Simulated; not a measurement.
# Cl4GeHgPd2, PBEsol with spin-orbit coupling: a self-consistent calculation at fixed positions

Program: an electronic-structure code (development build), plane waves with its own PAW datasets. The cell is a known structure type with other elements put in, at an estimated volume. It was generated, and needn't be a real material.

## Input

Lengths are in Å, energies in eV and positions fractional. Keys for the starting density, mixing and convergence are left out.

```yaml
crystal:
  lattice:
    - [0.0, 5.798905, 0.0]
    - [5.798905, 0.0, 0.0]
    - [2.899452, 2.899452, -5.570481]
  atoms:
    - { symbol: Cl, position: [0.4, 0.4, 0.7358] }
    - { symbol: Cl, position: [0.6, 0.1358, 0.2642] }
    - { symbol: Cl, position: [0.8642, 0.8642, 0.7358] }
    - { symbol: Cl, position: [0.1358, 0.6, 0.2642] }
    - { symbol: Ge, position: [0.5, 0.5, 0.0] }
    - { symbol: Hg, position: [0.0, 0.0, 0.0] }
    - { symbol: Pd, position: [0.75, 0.25, 0.5] }
    - { symbol: Pd, position: [0.25, 0.75, 0.5] }
kpoints:
  mp_grid: { grid: [4, 4, 3], shift: [0.0, 0.0, 0.5] }
magnetization:
  noncollinear: true
  spin_orbit: true
scf:
  occupations: { method: fermi_dirac }
hamiltonian:
  pseudopotentials: { kind: paw_fr }
  xc: pbesol
total_charge: -1
basis:
  ecutwfc: 420
```

## Result

- Free energy: -36013.2801 eV per cell, -4501.6600 eV per atom (its zero depends on the PAW datasets)
- Energy extrapolated to zero smearing: -36013.2086 eV per cell
- Valence electrons: 99
- k-points at the start of the run: 17
- Spin: spinor wavefunctions, with every site's spin moment under 0.01 μB

Electrons near each atom are the smooth valence density's integral over a sphere (radii in Å: Cl 1.28, Ge 1.40, Hg 1.40, Pd 1.40). The spheres may overlap, only waves up to 11 Å⁻¹ are summed, and the values aren't ionic charges.

| Atom | Electrons |
|---|---|
| Cl 1 | 6.34 |
| Cl 2 | 6.34 |
| Cl 3 | 6.34 |
| Cl 4 | 6.34 |
| Ge 5 | 12.81 |
| Hg 6 | 18.64 |
| Pd 7 | 17.35 |
| Pd 8 | 17.35 |

Long-wave Fourier components of the smooth valence density, as its integral over the cell times exp(-iG·r), in electrons:

| h k l | d, Å | Re | Im |
|---|---|---|---|
| 0 0 1 | 5.571 | -4.17 | 0.00 |
| 0 1 1 | 5.144 | 3.24 | 0.00 |
| 1 0 1 | 5.144 | 3.24 | 0.00 |
| 0 1 0 | 5.144 | 3.24 | 0.00 |
| 1 0 0 | 5.144 | 3.24 | 0.00 |
| 1 1 1 | 4.100 | -1.67 | 0.00 |
| 1 -1 0 | 4.100 | -1.67 | 0.00 |
| 1 1 0 | 3.302 | 48.6 | 15.4 |
| 1 1 2 | 3.302 | 48.6 | -15.4 |
| 1 -1 1 | 3.302 | 48.6 | 15.4 |
| 1 -1 -1 | 3.302 | 48.6 | -15.4 |
| 0 1 2 | 3.127 | 4.48 | 0.00 |
| 0 1 -1 | 3.127 | 4.48 | 0.00 |
| 1 0 2 | 3.127 | 4.48 | 0.00 |

This state isn't known to be the ground state.
